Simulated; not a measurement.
# Tb2O2I2, PBE +U: a self-consistent calculation at fixed positions

Program: an electronic-structure code (development build), plane waves with its own PAW datasets. The cell is a known structure type with other elements put in, then strained and with its atoms displaced. It was generated, and needn't be a real material.

## Input

Lengths are in Å, energies in eV and positions fractional. Keys for the starting density, mixing and convergence are left out.

```yaml
crystal:
  lattice:
    - [3.931453, 0.017283, 0.012328]
    - [0.017283, 3.992106, -0.052526]
    - [0.027644, -0.117778, 8.73606]
  atoms:
    - { symbol: Tb, position: [0.986395, 0.507895, 0.127026] }
    - { symbol: Tb, position: [0.502001, 0.024795, 0.869175] }
    - { symbol: O, position: [0.976075, 0.013364, 0.001082] }
    - { symbol: O, position: [0.52752, 0.485034, 0.989979] }
    - { symbol: I, position: [0.00639, 0.508593, 0.674255] }
    - { symbol: I, position: [0.505638, 0.020949, 0.331612] }
kpoints:
  mp_grid: { grid: [5, 5, 2], shift: [0.5, 0.0, 0.5] }
magnetization:
  spin_polarized: false
scf:
  occupations: { method: fermi_dirac }
hamiltonian:
  pseudopotentials: { kind: paw }
  xc: pbe
  hubbard:
    projectors: all-electron-ortho-atomic
    sites: [{ species: Tb, l: f, u_eff: 5.16 }]
basis:
  ecutwfc: 420
```

## Result

- Free energy: -36044.9634 eV per cell, -6007.4939 eV per atom (its zero depends on the PAW datasets)
- Energy extrapolated to zero smearing: -36044.9627 eV per cell
- Valence electrons: 84
- k-points at the start of the run: 25
- Spin: not polarised

Electrons near each atom are the smooth valence density's integral over a sphere (radii in Å: Tb 1.40, O 0.95, I 1.40). The spheres may overlap, only waves up to 11 Å⁻¹ are summed, and the values aren't ionic charges.

| Atom | Electrons |
|---|---|
| Tb 1 | 16.82 |
| Tb 2 | 16.90 |
| O 3 | 5.74 |
| O 4 | 5.76 |
| I 5 | 15.18 |
| I 6 | 15.16 |

Eigenvalues of the Hubbard occupation matrices (for one spin):

- Tb 1 4f: 0.02 0.02 0.04 1.00 1.00 1.00 1.00
- Tb 2 4f: 0.02 0.03 0.04 1.00 1.00 1.00 1.00

Long-wave Fourier components of the smooth valence density, as the integral over the cell of the density times exp(-iG·r), in electrons:

| h k l | d, Å | Re | Im |
|---|---|---|---|
| 0 0 1 | 8.734 | 20.9 | 0.91 |
| 0 0 2 | 4.367 | -5.01 | 1.11 |
| 0 1 0 | 3.991 | -0.22 | -3.36 |
| 1 0 0 | 3.931 | -0.03 | 2.99 |
| 0 1 -1 | 3.667 | -0.68 | 0.80 |
| 0 1 1 | 3.594 | -0.57 | -3.49 |
| 1 0 1 | 3.594 | 2.00 | 3.95 |
| 1 0 -1 | 3.576 | -0.81 | 1.13 |
| 0 1 -2 | 2.986 | -3.79 | -39.3 |
| 1 0 2 | 2.931 | 0.10 | -38.3 |
| 1 0 -2 | 2.912 | -0.11 | 41.0 |
| 0 0 3 | 2.911 | 11.3 | -0.95 |
| 0 1 2 | 2.908 | 4.01 | 37.8 |
| 1 1 0 | 2.813 | -31.9 | 3.85 |

This state isn't known to be the ground state. Spin polarisation was switched off, and a magnetic state may lie much lower.
